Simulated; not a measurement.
# Pt4Hg2Se6, a composed functional: a self-consistent calculation at fixed positions

Program: an electronic-structure code (development build), plane waves with its own PAW datasets. The cell is strained, with displaced atoms. It was generated, and needn't be a real material.

## Input

Lengths are in Å, energies in eV and positions fractional. Keys for the starting density, mixing and convergence are left out.

```yaml
crystal:
  lattice:
    - [7.422555, -0.070953, 0.099604]
    - [-0.070953, 7.394383, 0.111632]
    - [0.071785, 0.080454, 5.163945]
  atoms:
    - { symbol: Pt, position: [0.008806, 0.015443, 0.010653] }
    - { symbol: Pt, position: [0.517974, 0.000569, 0.997863] }
    - { symbol: Pt, position: [0.000103, 0.514639, 0.97732] }
    - { symbol: Pt, position: [0.49357, 0.485727, 0.00949] }
    - { symbol: Hg, position: [0.353886, 0.676057, 0.335059] }
    - { symbol: Hg, position: [0.662285, 0.342516, 0.650728] }
    - { symbol: Se, position: [0.833131, 0.174046, 0.260654] }
    - { symbol: Se, position: [0.821853, 0.626403, 0.237669] }
    - { symbol: Se, position: [0.366399, 0.175688, 0.238091] }
    - { symbol: Se, position: [0.17911, 0.818049, 0.744929] }
    - { symbol: Se, position: [0.645947, 0.828517, 0.746907] }
    - { symbol: Se, position: [0.186019, 0.374936, 0.7509] }
kpoints:
  mp_grid: { grid: [3, 3, 4], shift: [0.0, 0.0, 0.0] }
magnetization:
  spin_polarized: false
scf:
  occupations: { method: fermi_dirac }
  lower_state_search: "off"
hamiltonian:
  pseudopotentials: { kind: paw }
  xc: { exchange: { rpbe: 0.47, b88: 0.53 }, correlation: pbe }
basis:
  ecutwfc: 420
```

## Result

- Free energy: -110748.4100 eV per cell, -9229.0342 eV per atom (its zero depends on the PAW datasets)
- Energy extrapolated to zero smearing: -110748.2690 eV per cell
- Valence electrons: 208
- k-points at the start of the run: 19
- Spin: not polarised

Electrons near each atom are the smooth valence density's integral over a sphere (radii in Å: Pt 1.40, Hg 1.40, Se 1.40). The spheres may overlap, only waves up to 11 Å⁻¹ are summed, and the values aren't ionic charges.

| Atom | Electrons |
|---|---|
| Pt 1 | 17.02 |
| Pt 2 | 17.51 |
| Pt 3 | 17.59 |
| Pt 4 | 16.96 |
| Hg 5 | 18.63 |
| Hg 6 | 18.61 |
| Se 7 | 15.12 |
| Se 8 | 15.40 |
| Se 9 | 15.25 |
| Se 10 | 14.93 |
| Se 11 | 15.37 |
| Se 12 | 15.33 |

Long-wave Fourier components of the smooth valence density, as the integral over the cell of the density times exp(-iG·r), in electrons:

| h k l | d, Å | Re | Im |
|---|---|---|---|
| 1 0 0 | 7.419 | -13.5 | 1.22 |
| 0 1 0 | 7.391 | -12.4 | -0.30 |
| 1 -1 0 | 5.289 | -10.1 | 0.61 |
| 1 1 0 | 5.185 | 7.99 | 0.93 |
| 0 0 1 | 5.161 | 42.0 | -0.27 |
| 0 1 1 | 4.294 | 2.17 | -4.06 |
| 1 0 1 | 4.293 | 13.8 | 0.81 |
| 1 0 -1 | 4.183 | 3.82 | -4.14 |
| 0 1 -1 | 4.171 | 13.2 | 2.22 |
| 1 1 1 | 3.736 | -24.8 | -0.13 |
| 2 0 0 | 3.710 | 6.10 | -0.02 |
| 1 -1 -1 | 3.698 | 11.6 | 2.27 |
| 0 2 0 | 3.695 | 6.81 | -1.32 |
| 1 -1 1 | 3.689 | 4.54 | -4.39 |

This state isn't known to be the ground state.
